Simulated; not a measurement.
# Ho2Cu2Si2, LDA: a self-consistent calculation at fixed positions

Program: an electronic-structure code (development build), plane waves with its own PAW datasets. The cell is a known structure type with other elements put in, at an estimated volume. It was generated, and needn't be a real material.

## Input

Lengths are in Å, energies in eV and positions fractional. Keys for the starting density, mixing and convergence are left out.

```yaml
crystal:
  lattice:
    - [2.094402, 3.627606, 0.0]
    - [-2.094402, 3.627606, 0.0]
    - [0.0, 0.0, 7.251804]
  atoms:
    - { symbol: Ho, position: [0.0, 0.0, 0.0] }
    - { symbol: Ho, position: [0.0, 0.0, 0.5] }
    - { symbol: Cu, position: [0.3333, 0.3334, 0.25] }
    - { symbol: Cu, position: [0.6666, 0.6667, 0.75] }
    - { symbol: Si, position: [0.3333, 0.3334, 0.75] }
    - { symbol: Si, position: [0.6666, 0.6667, 0.25] }
kpoints:
  mp_grid: { grid: [5, 5, 3], shift: [0.0, 0.0, 0.5] }
magnetization:
  spin_polarized: false
scf:
  occupations: { method: gaussian, width: 0.1256 }
  lower_state_search: "off"
hamiltonian:
  pseudopotentials: { kind: paw }
  xc: lda
basis:
  ecutwfc: 420
```

## Result

- Free energy: -36527.0292 eV per cell, -6087.8382 eV per atom (its zero depends on the PAW datasets)
- Energy extrapolated to zero smearing: -36526.7597 eV per cell
- Valence electrons: 88
- k-points at the start of the run: 18
- Spin: not polarised

Electrons near each atom are the smooth valence density's integral over a sphere (radii in Å: Ho 1.40, Cu 1.40, Si 1.40). The spheres may overlap, only waves up to 11 Å⁻¹ are summed, and the values aren't ionic charges.

| Atom | Electrons |
|---|---|
| Ho 1 | 19.03 |
| Ho 2 | 19.03 |
| Cu 3 | 18.83 |
| Cu 4 | 18.83 |
| Si 5 | 3.43 |
| Si 6 | 3.43 |

Long-wave Fourier components of the smooth valence density, as its integral over the cell times exp(-iG·r), in electrons:

| h k l | d, Å | Re | Im |
|---|---|---|---|
| 0 1 0 | 3.628 | 13.0 | 0.01 |
| 1 0 0 | 3.628 | 13.0 | -0.01 |
| 1 1 0 | 3.628 | 13.0 | 0.00 |
| 0 0 2 | 3.626 | -4.33 | 0.00 |
| 0 1 1 | 3.244 | -23.8 | 0.01 |
| 0 1 -1 | 3.244 | 23.8 | -0.01 |
| 1 0 1 | 3.244 | -23.8 | -0.01 |
| 1 0 -1 | 3.244 | 23.8 | 0.01 |
| 1 1 1 | 3.244 | 23.8 | 0.00 |
| 1 1 -1 | 3.244 | -23.8 | 0.00 |
| 0 1 2 | 2.564 | 38.1 | 0.00 |
| 0 1 -2 | 2.564 | 38.1 | 0.00 |
| 1 0 2 | 2.564 | 38.1 | 0.00 |
| 1 0 -2 | 2.564 | 38.1 | 0.00 |

This state isn't known to be the ground state.
